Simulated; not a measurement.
# BeTe5La4, r2SCAN: a self-consistent calculation at fixed positions

Program: an electronic-structure code (development build), plane waves with its own PAW datasets. The cell is a stack of two films. It was generated, and needn't be a real material.

## Input

Lengths are in Å, energies in eV and positions fractional. Keys for the starting density, mixing and convergence are left out.

```yaml
crystal:
  lattice:
    - [4.091452, 0.050729, 0.007979]
    - [2.001793, -3.644856, 0.045037]
    - [0.039377, -0.233923, 20.210396]
  atoms:
    - { symbol: Be, position: [0.497842, 0.075532, 0.050304] }
    - { symbol: Te, position: [0.834746, 0.420334, 0.082504] }
    - { symbol: Te, position: [0.206253, 0.004214, 0.311276] }
    - { symbol: Te, position: [0.535432, 0.341558, 0.5171] }
    - { symbol: Te, position: [0.852168, 0.668152, 0.723408] }
    - { symbol: Te, position: [0.201136, 0.012528, 0.930864] }
    - { symbol: La, position: [0.530965, 0.345768, 0.210664] }
    - { symbol: La, position: [0.894896, 0.664483, 0.415684] }
    - { symbol: La, position: [0.206915, 0.998671, 0.618216] }
    - { symbol: La, position: [0.542947, 0.317548, 0.824683] }
kpoints:
  mp_grid: { grid: [5, 5, 1], shift: [0.0, 0.5, 0.5] }
magnetization:
  spin_polarized: false
scf:
  occupations: { method: fermi_dirac, width: 0.0136 }
  lower_state_search: "off"
hamiltonian:
  pseudopotentials: { kind: paw }
  xc: r2scan
basis:
  ecutwfc: 500
```

## Result

- Free energy: -60138.6751 eV per cell, -6013.8675 eV per atom (its zero depends on the PAW datasets)
- Energy extrapolated to zero smearing: -60138.6712 eV per cell
- Valence electrons: 126
- k-points at the start of the run: 13
- Spin: not polarised

Electrons near each atom are the smooth valence density's integral over a sphere (radii in Å: Be 1.31, Te 1.40, La 1.40). The spheres may overlap, only waves up to 11 Å⁻¹ are summed, and the values aren't ionic charges.

| Atom | Electrons |
|---|---|
| Be 1 | 1.59 |
| Te 2 | 14.29 |
| Te 3 | 14.33 |
| Te 4 | 14.35 |
| Te 5 | 14.34 |
| Te 6 | 14.20 |
| La 7 | 8.26 |
| La 8 | 8.24 |
| La 9 | 8.24 |
| La 10 | 8.22 |

Long-wave Fourier components of the smooth valence density, as its integral over the cell times exp(-iG·r), in electrons:

| h k l | d, Å | Re | Im |
|---|---|---|---|
| 0 0 1 | 20.206 | -4.03 | 1.86 |
| 0 0 2 | 10.103 | -0.31 | 1.99 |
| 0 0 3 | 6.736 | 2.32 | -0.54 |
| 0 0 4 | 5.052 | 5.28 | -5.73 |
| 0 0 5 | 4.041 | -26.2 | 8.46 |
| 0 1 0 | 3.669 | -1.06 | -11.1 |
| 0 1 1 | 3.624 | -7.07 | -6.19 |
| 1 0 0 | 3.611 | 2.31 | 0.23 |
| 0 1 -1 | 3.595 | 10.3 | -4.00 |
| 1 0 -1 | 3.559 | 12.1 | -0.10 |
| 1 0 1 | 3.550 | 2.60 | 1.37 |
| 1 1 0 | 3.536 | 4.67 | -18.1 |
| 1 1 1 | 3.492 | -8.60 | -25.6 |
| 1 1 -1 | 3.475 | 8.14 | -9.57 |

This state isn't known to be the ground state.
